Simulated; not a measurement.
# I4O4Cl4, r2SCAN: a self-consistent calculation at fixed positions

Program: an electronic-structure code (development build), plane waves with its own PAW datasets. The cell is strained, with displaced atoms. It was generated, and needn't be a real material.

## Input

Lengths are in Å, energies in eV and positions fractional. Keys for the starting density, mixing and convergence are left out.

```yaml
crystal:
  lattice:
    - [4.092265, -0.041544, -0.044134]
    - [-0.07201, 7.122304, 0.12458]
    - [-0.087726, 0.142862, 7.99762]
  atoms:
    - { symbol: I, position: [0.010801, 0.242758, 0.126387] }
    - { symbol: I, position: [0.989649, 0.760553, 0.123202] }
    - { symbol: I, position: [0.466497, 0.007772, 0.883164] }
    - { symbol: I, position: [0.513574, 0.480594, 0.881686] }
    - { symbol: O, position: [0.961605, 0.993653, 0.968901] }
    - { symbol: O, position: [0.983761, 0.504957, 0.975632] }
    - { symbol: O, position: [0.492311, 0.253777, 0.022119] }
    - { symbol: O, position: [0.513657, 0.749554, 0.033031] }
    - { symbol: Cl, position: [0.980506, 0.006016, 0.350708] }
    - { symbol: Cl, position: [0.993437, 0.500979, 0.346118] }
    - { symbol: Cl, position: [0.475923, 0.266751, 0.654165] }
    - { symbol: Cl, position: [0.50346, 0.751335, 0.66186] }
kpoints:
  mp_grid: { grid: [5, 3, 3], shift: [0.0, 0.5, 0.0] }
magnetization:
  spin_polarized: false
scf:
  occupations: { method: fermi_dirac }
  lower_state_search: "off"
hamiltonian:
  pseudopotentials: { kind: paw }
  xc: r2scan
basis:
  ecutwfc: 500
```

## Result

- Free energy: -36697.9817 eV per cell, -3058.1651 eV per atom (its zero depends on the PAW datasets)
- Energy extrapolated to zero smearing: -36697.8960 eV per cell
- Valence electrons: 120
- k-points at the start of the run: 23
- Spin: not polarised

Electrons near each atom are the smooth valence density's integral over a sphere (radii in Å: I 1.40, O 0.95, Cl 1.28). The spheres may overlap, only waves up to 11 Å⁻¹ are summed, and the values aren't ionic charges.

| Atom | Electrons |
|---|---|
| I 1 | 15.26 |
| I 2 | 15.28 |
| I 3 | 15.27 |
| I 4 | 15.40 |
| O 5 | 5.78 |
| O 6 | 5.74 |
| O 7 | 5.85 |
| O 8 | 5.73 |
| Cl 9 | 6.27 |
| Cl 10 | 6.24 |
| Cl 11 | 6.30 |
| Cl 12 | 6.24 |

Long-wave Fourier components of the smooth valence density, as its integral over the cell times exp(-iG·r), in electrons:

| h k l | d, Å | Re | Im |
|---|---|---|---|
| 0 0 1 | 7.992 | 52.8 | -0.73 |
| 0 1 0 | 7.118 | 0.99 | -2.33 |
| 0 1 1 | 5.410 | 2.58 | -2.16 |
| 0 1 -1 | 5.225 | -0.02 | 0.23 |
| 1 0 0 | 4.091 | 0.10 | 0.50 |
| 0 0 2 | 3.996 | 14.3 | 0.13 |
| 1 0 -1 | 3.673 | -2.65 | 43.3 |
| 1 0 1 | 3.611 | 0.72 | -41.6 |
| 1 -1 0 | 3.577 | 4.59 | -4.23 |
| 0 2 0 | 3.559 | -0.23 | 2.93 |
| 0 1 2 | 3.538 | 2.67 | -0.28 |
| 1 1 0 | 3.517 | -1.18 | -0.28 |
| 0 1 -2 | 3.434 | -1.97 | 0.43 |
| 1 -1 -1 | 3.310 | -2.12 | -2.98 |

This state isn't known to be the ground state.
